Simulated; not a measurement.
# SnLuAu, r2SCAN: a self-consistent calculation at fixed positions

Program: an electronic-structure code (development build), plane waves with its own PAW datasets. The cell is a known structure type with other elements put in, then strained and with its atoms displaced. It was generated, and needn't be a real material.

## Input

Lengths are in Å, energies in eV and positions fractional. Keys for the starting density, mixing and convergence are left out.

```yaml
crystal:
  lattice:
    - [0.000583, 3.383593, 3.225298]
    - [3.362042, -0.068143, 3.294023]
    - [3.305095, 3.395372, -0.011196]
  atoms:
    - { symbol: Sn, position: [0.031484, 0.005732, 0.022081] }
    - { symbol: Lu, position: [0.53123, 0.494782, 0.462954] }
    - { symbol: Au, position: [0.289743, 0.228519, 0.275514] }
kpoints:
  mp_grid: { grid: [5, 5, 5], shift: [0.0, 0.0, 0.0] }
magnetization:
  spin_polarized: false
scf:
  occupations: { method: methfessel_paxton, width: 0.013 }
  lower_state_search: "off"
hamiltonian:
  pseudopotentials: { kind: paw }
  xc: r2scan
basis:
  ecutwfc: 500
```

## Result

- Free energy: -33948.1341 eV per cell, -11316.0447 eV per atom (its zero depends on the PAW datasets)
- Energy extrapolated to zero smearing: -33948.1341 eV per cell
- Valence electrons: 58
- k-points at the start of the run: 63
- Spin: not polarised

Electrons near each atom are the smooth valence density's integral over a sphere (radii in Å: Sn 1.40, Lu 1.40, Au 1.40). The spheres may overlap, only waves up to 11 Å⁻¹ are summed, and the values aren't ionic charges.

| Atom | Electrons |
|---|---|
| Sn 1 | 12.33 |
| Lu 2 | 22.86 |
| Au 3 | 18.06 |

Long-wave Fourier components of the smooth valence density, as the integral over the cell of the density times exp(-iG·r), in electrons:

| h k l | d, Å | Re | Im |
|---|---|---|---|
| 0 1 0 | 3.930 | -7.68 | -15.1 |
| 0 0 1 | 3.841 | -11.4 | -19.7 |
| 1 1 1 | 3.826 | -6.32 | 8.57 |
| 1 0 0 | 3.822 | -12.8 | -11.7 |
| 1 0 1 | 3.422 | 15.0 | 2.88 |
| 0 1 1 | 3.333 | 13.5 | 3.57 |
| 1 1 0 | 3.264 | 13.7 | -3.50 |
| 1 -1 0 | 2.407 | 29.4 | -7.86 |
| 0 1 -1 | 2.391 | 29.6 | 0.38 |
| 1 1 2 | 2.368 | 27.7 | -2.59 |
| 1 2 1 | 2.352 | 29.1 | -2.29 |
| 2 1 1 | 2.335 | 27.2 | -9.65 |
| 1 0 -1 | 2.312 | 28.0 | -7.12 |
| 1 -1 1 | 2.076 | -11.7 | -7.91 |

This state isn't known to be the ground state.
